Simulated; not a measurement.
# Ta2O6Ag2, PBE: a self-consistent calculation at fixed positions

Program: an electronic-structure code (development build), plane waves with its own PAW datasets. The cell is strained, with displaced atoms. It was generated, and needn't be a real material.

## Input

Lengths are in Å, energies in eV and positions fractional. Keys for the starting density, mixing and convergence are left out.

```yaml
crystal:
  lattice:
    - [5.548364, -0.035389, -0.004712]
    - [-2.80483, 4.764045, -0.041516]
    - [0.016535, -3.206127, 4.613082]
  atoms:
    - { symbol: Ta, position: [0.029044, 0.046319, 0.021434] }
    - { symbol: Ta, position: [0.500718, 0.986358, 0.48121] }
    - { symbol: O, position: [0.806868, 0.533791, 0.777201] }
    - { symbol: O, position: [0.255511, 0.074888, 0.769781] }
    - { symbol: O, position: [0.686274, 0.923134, 0.732911] }
    - { symbol: O, position: [0.742741, 0.943106, 0.265435] }
    - { symbol: O, position: [0.192739, 0.500647, 0.255032] }
    - { symbol: O, position: [0.290782, 0.040234, 0.256297] }
    - { symbol: Ag, position: [0.254753, 0.525157, 0.763402] }
    - { symbol: Ag, position: [0.733285, 0.477707, 0.23484] }
kpoints:
  mp_grid: { grid: [4, 5, 4], shift: [0.0, 0.0, 0.5] }
magnetization:
  spin_polarized: false
scf:
  occupations: { method: fermi_dirac }
  lower_state_search: "off"
hamiltonian:
  pseudopotentials: { kind: paw }
  xc: pbe
basis:
  ecutwfc: 420
```

## Result

- Free energy: -38454.1434 eV per cell, -3845.4143 eV per atom (its zero depends on the PAW datasets)
- Energy extrapolated to zero smearing: -38454.1434 eV per cell
- Valence electrons: 100
- k-points at the start of the run: 40
- Spin: not polarised

Electrons near each atom are the smooth valence density's integral over a sphere (radii in Å: Ta 1.40, O 0.95, Ag 1.40). The spheres may overlap, only waves up to 11 Å⁻¹ are summed, and the values aren't ionic charges.

| Atom | Electrons |
|---|---|
| Ta 1 | 12.12 |
| Ta 2 | 12.01 |
| O 3 | 5.71 |
| O 4 | 5.76 |
| O 5 | 5.73 |
| O 6 | 5.81 |
| O 7 | 5.93 |
| O 8 | 5.78 |
| Ag 9 | 17.88 |
| Ag 10 | 17.86 |

Long-wave Fourier components of the smooth valence density, as its integral over the cell times exp(-iG·r), in electrons:

| h k l | d, Å | Re | Im |
|---|---|---|---|
| 0 0 1 | 4.583 | 2.91 | -2.26 |
| 1 -1 0 | 4.535 | -0.90 | 1.55 |
| 0 1 -1 | 4.511 | 1.06 | -1.07 |
| 1 0 0 | 4.486 | -2.37 | -1.85 |
| 1 -1 1 | 3.959 | -4.04 | -1.84 |
| 1 0 -1 | 3.935 | -3.66 | -2.24 |
| 0 1 0 | 3.872 | -4.49 | 0.29 |
| 0 1 -2 | 2.808 | 28.2 | -2.46 |
| 1 -1 -1 | 2.788 | 27.5 | -2.67 |
| 2 -1 0 | 2.774 | 26.2 | 0.95 |
| 1 0 1 | 2.773 | 27.9 | -1.08 |
| 1 -2 1 | 2.764 | 24.8 | 2.70 |
| 1 1 -1 | 2.733 | 26.0 | -0.99 |
| 1 -1 2 | 2.396 | -0.85 | -1.47 |

This state isn't known to be the ground state.
